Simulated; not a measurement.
# Ba3As4Hf4, RPBE: a self-consistent calculation at fixed positions

Program: an electronic-structure code (development build), plane waves with its own PAW datasets. The cell is a known structure type with other elements put in, then strained and with its atoms displaced. It was generated, and needn't be a real material.

## Input

Lengths are in Å, energies in eV and positions fractional. Keys for the starting density, mixing and convergence are left out.

```yaml
crystal:
  lattice:
    - [-0.037612, 7.589755, 0.036541]
    - [5.082852, -0.024661, -0.051024]
    - [2.607471, 3.742705, -8.358703]
  atoms:
    - { symbol: Ba, position: [0.043725, 0.008722, 0.963448] }
    - { symbol: Ba, position: [0.637446, 0.119822, 0.722809] }
    - { symbol: Ba, position: [0.38291, 0.869388, 0.284309] }
    - { symbol: As, position: [0.674708, 0.554202, 0.968111] }
    - { symbol: As, position: [0.314404, 0.507845, 0.018628] }
    - { symbol: As, position: [0.259537, 0.173722, 0.56756] }
    - { symbol: As, position: [0.830658, 0.808587, 0.436081] }
    - { symbol: Hf, position: [0.621877, 0.294822, 0.38083] }
    - { symbol: Hf, position: [0.996986, 0.380322, 0.34427] }
    - { symbol: Hf, position: [0.376967, 0.672934, 0.618401] }
    - { symbol: Hf, position: [0.959992, 0.673919, 0.656182] }
kpoints:
  mp_grid: { grid: [3, 4, 2], shift: [0.5, 0.0, 0.0] }
magnetization:
  spin_polarized: false
scf:
  occupations: { method: gaussian, width: 0.0347 }
  lower_state_search: "off"
hamiltonian:
  pseudopotentials: { kind: paw }
  xc: rpbe
basis:
  ecutwfc: 420
```

## Result

- Free energy: -100261.5604 eV per cell, -9114.6873 eV per atom (its zero depends on the PAW datasets)
- Energy extrapolated to zero smearing: -100261.5578 eV per cell
- Valence electrons: 194
- k-points at the start of the run: 14
- Spin: not polarised

Electrons near each atom are the smooth valence density's integral over a sphere (radii in Å: Ba 1.40, As 1.40, Hf 1.40). The spheres may overlap, only waves up to 11 Å⁻¹ are summed, and the values aren't ionic charges.

| Atom | Electrons |
|---|---|
| Ba 1 | 7.36 |
| Ba 2 | 7.49 |
| Ba 3 | 7.46 |
| As 4 | 13.96 |
| As 5 | 13.93 |
| As 6 | 14.17 |
| As 7 | 14.17 |
| Hf 8 | 24.05 |
| Hf 9 | 23.92 |
| Hf 10 | 23.93 |
| Hf 11 | 23.90 |

Long-wave Fourier components of the smooth valence density, as its integral over the cell times exp(-iG·r), in electrons:

| h k l | d, Å | Re | Im |
|---|---|---|---|
| 0 0 1 | 8.350 | -56.1 | 3.44 |
| 1 0 0 | 6.934 | 3.43 | 2.71 |
| 1 0 1 | 6.885 | 5.40 | -6.10 |
| 0 1 1 | 4.889 | -41.7 | 5.98 |
| 0 1 0 | 4.835 | -41.3 | 8.19 |
| 1 0 -1 | 4.509 | -22.9 | -1.96 |
| 1 0 2 | 4.468 | -57.0 | 0.31 |
| 1 -1 0 | 4.242 | -6.29 | -9.82 |
| 1 1 1 | 4.204 | 2.55 | -8.26 |
| 0 0 2 | 4.175 | 21.7 | 4.51 |
| 1 -1 -1 | 3.816 | 14.0 | -2.05 |
| 2 0 1 | 3.795 | -33.7 | -24.9 |
| 0 1 2 | 3.791 | 36.9 | 1.36 |
| 1 1 2 | 3.772 | 23.2 | 2.12 |

This state isn't known to be the ground state.
